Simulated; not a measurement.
# Ta2Fe4, a composed functional: a self-consistent calculation at fixed positions

Program: an electronic-structure code (development build), plane waves with its own PAW datasets. The cell is a known structure type with other elements put in, then strained and with its atoms displaced. It was generated, and needn't be a real material.

## Input

Lengths are in Å, energies in eV and positions fractional. Keys for the starting density, mixing and convergence are left out.

```yaml
crystal:
  lattice:
    - [0.062158, 3.447944, 3.570319]
    - [3.440547, 0.107268, 3.525209]
    - [3.45899, 3.421277, 0.088824]
  atoms:
    - { symbol: Ta, position: [0.033681, 0.98333, 0.007474] }
    - { symbol: Ta, position: [0.259072, 0.268716, 0.236725] }
    - { symbol: Fe, position: [0.619722, 0.598764, 0.602259] }
    - { symbol: Fe, position: [0.141347, 0.608854, 0.62617] }
    - { symbol: Fe, position: [0.643597, 0.634702, 0.100666] }
    - { symbol: Fe, position: [0.592362, 0.158908, 0.613411] }
kpoints:
  mp_grid: { grid: [5, 5, 5], shift: [0.0, 0.5, 0.0] }
magnetization:
  spin_polarized: false
scf:
  occupations: { method: fermi_dirac }
  lower_state_search: "off"
hamiltonian:
  pseudopotentials: { kind: paw }
  xc: { exchange: pbe, correlation: pbe }
basis:
  ecutwfc: 420
```

## Result

- Free energy: -37786.8327 eV per cell, -6297.8055 eV per atom (its zero depends on the PAW datasets)
- Energy extrapolated to zero smearing: -37786.6776 eV per cell
- Valence electrons: 90
- k-points at the start of the run: 63
- Spin: not polarised

Electrons near each atom are the smooth valence density's integral over a sphere (radii in Å: Ta 1.40, Fe 1.40). The spheres may overlap, only waves up to 11 Å⁻¹ are summed, and the values aren't ionic charges.

| Atom | Electrons |
|---|---|
| Ta 1 | 11.17 |
| Ta 2 | 11.21 |
| Fe 3 | 16.26 |
| Fe 4 | 16.34 |
| Fe 5 | 16.22 |
| Fe 6 | 16.37 |

Long-wave Fourier components of the smooth valence density, as its integral over the cell times exp(-iG·r), in electrons:

| h k l | d, Å | Re | Im |
|---|---|---|---|
| 1 1 1 | 4.064 | -12.6 | -8.99 |
| 1 0 0 | 3.966 | -12.5 | 5.83 |
| 0 0 1 | 3.928 | -9.71 | 9.01 |
| 0 1 0 | 3.897 | -14.8 | 7.06 |
| 1 1 0 | 3.501 | 0.45 | 0.96 |
| 0 1 1 | 3.418 | 5.48 | 1.16 |
| 1 0 1 | 3.378 | 6.17 | -1.56 |
| 2 1 1 | 2.479 | 9.93 | -3.86 |
| 1 2 1 | 2.460 | 11.1 | -4.60 |
| 1 1 2 | 2.431 | 10.8 | -5.74 |
| 1 0 -1 | 2.431 | 9.85 | 2.35 |
| 0 1 -1 | 2.385 | 9.80 | 5.92 |
| 1 -1 0 | 2.375 | 10.0 | -5.00 |
| 2 2 1 | 2.135 | 19.3 | -11.7 |

This state isn't known to be the ground state.
